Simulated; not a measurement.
# Cu4La4Mg2, PBE: a self-consistent calculation at fixed positions

Program: an electronic-structure code (development build), plane waves with its own PAW datasets. The cell is strained, with displaced atoms. It was generated, and needn't be a real material.

## Input

Lengths are in Å, energies in eV and positions fractional. Keys for the starting density, mixing and convergence are left out.

```yaml
crystal:
  lattice:
    - [8.141937, -0.005349, -0.10673]
    - [-0.005349, 8.078762, -0.008691]
    - [-0.053401, -0.004348, 4.008872]
  atoms:
    - { symbol: Cu, position: [0.375176, 0.875224, 0.998266] }
    - { symbol: Cu, position: [0.117811, 0.384377, 0.010627] }
    - { symbol: Cu, position: [0.616183, 0.118007, 0.019029] }
    - { symbol: Cu, position: [0.876547, 0.62492, 0.999716] }
    - { symbol: La, position: [0.174078, 0.679347, 0.517014] }
    - { symbol: La, position: [0.31756, 0.18239, 0.499151] }
    - { symbol: La, position: [0.823189, 0.322538, 0.491641] }
    - { symbol: La, position: [0.673094, 0.826105, 0.49014] }
    - { symbol: Mg, position: [0.995767, 0.007596, 0.982986] }
    - { symbol: Mg, position: [0.498965, 0.508961, 0.002905] }
kpoints:
  mp_grid: { grid: [3, 3, 5], shift: [0.0, 0.0, 0.5] }
magnetization:
  spin_polarized: false
scf:
  occupations: { method: fermi_dirac }
  lower_state_search: "off"
hamiltonian:
  pseudopotentials: { kind: paw }
  xc: pbe
basis:
  ecutwfc: 420
```

## Result

- Free energy: -55350.6417 eV per cell, -5535.0642 eV per atom (its zero depends on the PAW datasets)
- Energy extrapolated to zero smearing: -55350.4937 eV per cell
- Valence electrons: 140
- k-points at the start of the run: 23
- Spin: not polarised

Electrons near each atom are the smooth valence density's integral over a sphere (radii in Å: Cu 1.40, La 1.40, Mg 1.40). The spheres may overlap, only waves up to 11 Å⁻¹ are summed, and the values aren't ionic charges.

| Atom | Electrons |
|---|---|
| Cu 1 | 18.37 |
| Cu 2 | 18.39 |
| Cu 3 | 18.37 |
| Cu 4 | 18.37 |
| La 5 | 8.22 |
| La 6 | 8.20 |
| La 7 | 8.20 |
| La 8 | 8.21 |
| Mg 9 | 8.83 |
| Mg 10 | 8.82 |

Long-wave Fourier components of the smooth valence density, as its integral over the cell times exp(-iG·r), in electrons:

| h k l | d, Å | Re | Im |
|---|---|---|---|
| 1 0 0 | 8.140 | 0.23 | -0.23 |
| 0 1 0 | 8.079 | -0.14 | 1.25 |
| 1 -1 0 | 5.738 | -25.6 | 1.25 |
| 1 1 0 | 5.730 | -25.5 | -0.33 |
| 2 0 0 | 4.070 | 5.11 | 0.13 |
| 0 2 0 | 4.039 | 4.49 | -1.24 |
| 0 0 1 | 4.008 | 57.1 | -2.20 |
| 2 -1 0 | 3.637 | 28.1 | 1.33 |
| 1 0 -1 | 3.634 | -1.77 | -1.82 |
| 2 1 0 | 3.633 | -28.2 | -1.06 |
| 1 -2 0 | 3.620 | -28.2 | -0.23 |
| 1 2 0 | 3.616 | 28.6 | 0.93 |
| 0 1 -1 | 3.593 | 2.28 | 1.26 |
| 0 1 1 | 3.587 | -2.81 | 1.62 |

This state isn't known to be the ground state.
